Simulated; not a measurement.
# Rh4C8Ce4, PBE: a self-consistent calculation at fixed positions

Program: an electronic-structure code (development build), plane waves with its own PAW datasets. The cell matches entry 4002638 of the Crystallography Open Database, at 0.994 times its volume per atom.

## Input

Lengths are in Å, energies in eV and positions fractional. Keys for the starting density, mixing and convergence are left out.

```yaml
crystal:
  lattice:
    - [3.917096, 0.0, 0.0]
    - [0.0, 3.917096, 0.0]
    - [0.0, 0.0, 15.231212]
  atoms:
    - { symbol: Rh, position: [0.148, 0.1533, 0.594] }
    - { symbol: Rh, position: [0.8467, 0.148, 0.344] }
    - { symbol: Rh, position: [0.852, 0.8467, 0.094] }
    - { symbol: Rh, position: [0.1533, 0.852, 0.844] }
    - { symbol: C, position: [0.145, 0.165, 0.4605] }
    - { symbol: C, position: [0.835, 0.145, 0.2105] }
    - { symbol: C, position: [0.855, 0.835, 0.9605] }
    - { symbol: C, position: [0.165, 0.855, 0.7105] }
    - { symbol: C, position: [0.15, 0.647, 0.637] }
    - { symbol: C, position: [0.353, 0.15, 0.387] }
    - { symbol: C, position: [0.85, 0.353, 0.137] }
    - { symbol: C, position: [0.647, 0.85, 0.887] }
    - { symbol: Ce, position: [0.3485, 0.3517, 0.0] }
    - { symbol: Ce, position: [0.6483, 0.3485, 0.75] }
    - { symbol: Ce, position: [0.6515, 0.6483, 0.5] }
    - { symbol: Ce, position: [0.3517, 0.6515, 0.25] }
kpoints:
  mp_grid: { grid: [5, 5, 2], shift: [0.5, 0.5, 0.0] }
magnetization:
  spin_polarized: false
scf:
  occupations: { method: fermi_dirac }
  lower_state_search: "off"
hamiltonian:
  pseudopotentials: { kind: paw }
  xc: pbe
basis:
  ecutwfc: 420
```

## Result

- Free energy: -53926.2201 eV per cell, -3370.3888 eV per atom (its zero depends on the PAW datasets)
- Energy extrapolated to zero smearing: -53925.7891 eV per cell
- Valence electrons: 148
- k-points at the start of the run: 14
- Spin: not polarised

Electrons near each atom are the smooth valence density's integral over a sphere (radii in Å: Rh 1.40, C 1.06, Ce 1.40). The spheres may overlap, only waves up to 11 Å⁻¹ are summed, and the values aren't ionic charges.

| Atom | Electrons |
|---|---|
| Rh 1 | 16.78 |
| Rh 2 | 16.78 |
| Rh 3 | 16.78 |
| Rh 4 | 16.78 |
| C 5 | 4.21 |
| C 6 | 4.21 |
| C 7 | 4.21 |
| C 8 | 4.21 |
| C 9 | 4.21 |
| C 10 | 4.21 |
| C 11 | 4.21 |
| C 12 | 4.21 |
| Ce 13 | 9.33 |
| Ce 14 | 9.33 |
| Ce 15 | 9.33 |
| Ce 16 | 9.33 |

Long-wave Fourier components of the smooth valence density, as the integral over the cell of the density times exp(-iG·r), in electrons:

| h k l | d, Å | Re | Im |
|---|---|---|---|
| 0 1 0 | 3.917 | 20.9 | 0.00 |
| 1 0 0 | 3.917 | 20.9 | 0.00 |
| 0 0 4 | 3.808 | -15.0 | -22.8 |
| 0 1 1 | 3.794 | -6.86 | 22.5 |
| 0 1 -1 | 3.794 | 6.86 | 22.5 |
| 1 0 1 | 3.794 | 22.5 | 6.86 |
| 1 0 -1 | 3.794 | -22.5 | 6.86 |
| 0 1 2 | 3.483 | 0.02 | 6.69 |
| 0 1 -2 | 3.483 | 0.02 | -6.69 |
| 1 0 2 | 3.483 | -0.02 | -6.69 |
| 1 0 -2 | 3.483 | -0.02 | 6.69 |
| 0 1 3 | 3.101 | 1.03 | -21.8 |
| 0 1 -3 | 3.101 | -1.03 | -21.8 |
| 1 0 3 | 3.101 | 21.8 | 1.03 |

This state isn't known to be the ground state. Spin polarisation was switched off, and a magnetic state may lie much lower.
